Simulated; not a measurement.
# Cs2Y2Te6Zn2, PBE: a self-consistent calculation at fixed positions

Program: an electronic-structure code (development build), plane waves with its own PAW datasets. The cell is a crystal's, with a point defect. It was generated, and needn't be a real material.

## Input

Lengths are in Å, energies in eV and positions fractional. Keys for the starting density, mixing and convergence are left out.

```yaml
crystal:
  lattice:
    - [4.331101, -0.039036, -0.047577]
    - [2.239912, -8.135213, 0.058082]
    - [0.125929, 0.113757, -11.515328]
  atoms:
    - { symbol: Cs, position: [0.808986, 0.502592, 0.749789] }
    - { symbol: Cs, position: [0.272724, 0.454831, 0.240686] }
    - { symbol: "Y", position: [0.99471, 0.020213, 0.979736] }
    - { symbol: "Y", position: [0.011942, 0.004511, 0.475488] }
    - { symbol: Te, position: [0.503102, 0.068596, 0.741856] }
    - { symbol: Zn, position: [0.577452, 0.956407, 0.255458] }
    - { symbol: Te, position: [0.341843, 0.259004, 0.949495] }
    - { symbol: Te, position: [0.571763, 0.767596, 0.440535] }
    - { symbol: Zn, position: [0.623181, 0.7239, 0.053933] }
    - { symbol: Te, position: [0.351282, 0.243951, 0.550483] }
    - { symbol: Te, position: [0.055498, 0.870886, 0.744347] }
    - { symbol: Te, position: [0.97352, 0.078437, 0.256442] }
kpoints:
  mp_grid: { grid: [4, 3, 2], shift: [0.5, 0.0, 0.0] }
magnetization:
  spin_polarized: false
scf:
  occupations: { method: fermi_dirac }
  lower_state_search: "off"
hamiltonian:
  pseudopotentials: { kind: paw }
  xc: pbe
basis:
  ecutwfc: 420
```

## Result

- Free energy: -67559.4711 eV per cell, -5629.9559 eV per atom (its zero depends on the PAW datasets)
- Energy extrapolated to zero smearing: -67559.3708 eV per cell
- Valence electrons: 160
- k-points at the start of the run: 12
- Spin: not polarised

Electrons near each atom are the smooth valence density's integral over a sphere (radii in Å: Cs 1.40, Y 1.40, Te 1.40, Zn 1.40). The spheres may overlap, only waves up to 11 Å⁻¹ are summed, and the values aren't ionic charges.

| Atom | Electrons |
|---|---|
| Cs 1 | 6.71 |
| Cs 2 | 6.69 |
| Y 3 | 8.88 |
| Y 4 | 9.10 |
| Te 5 | 14.31 |
| Zn 6 | 11.58 |
| Te 7 | 14.26 |
| Te 8 | 14.27 |
| Zn 9 | 10.91 |
| Te 10 | 14.27 |
| Te 11 | 14.33 |
| Te 12 | 14.53 |

Long-wave Fourier components of the smooth valence density, as its integral over the cell times exp(-iG·r), in electrons:

| h k l | d, Å | Re | Im |
|---|---|---|---|
| 0 0 1 | 11.511 | -5.16 | 3.48 |
| 0 1 0 | 8.114 | 51.2 | -6.43 |
| 0 1 -1 | 6.696 | -14.3 | -2.61 |
| 0 1 1 | 6.569 | 0.84 | -4.95 |
| 0 0 2 | 5.756 | -6.89 | 6.14 |
| 0 1 -2 | 4.740 | -14.0 | -9.76 |
| 0 1 2 | 4.650 | -17.5 | 2.25 |
| 1 1 0 | 4.203 | -18.1 | 3.22 |
| 1 0 0 | 4.164 | -13.5 | -5.42 |
| 0 2 0 | 4.057 | -0.06 | -1.69 |
| 1 1 1 | 3.969 | -12.6 | -2.60 |
| 1 0 1 | 3.950 | 14.8 | 2.17 |
| 1 1 -1 | 3.927 | 14.0 | 6.63 |
| 1 0 -1 | 3.883 | -7.42 | 0.99 |

This state isn't known to be the ground state.
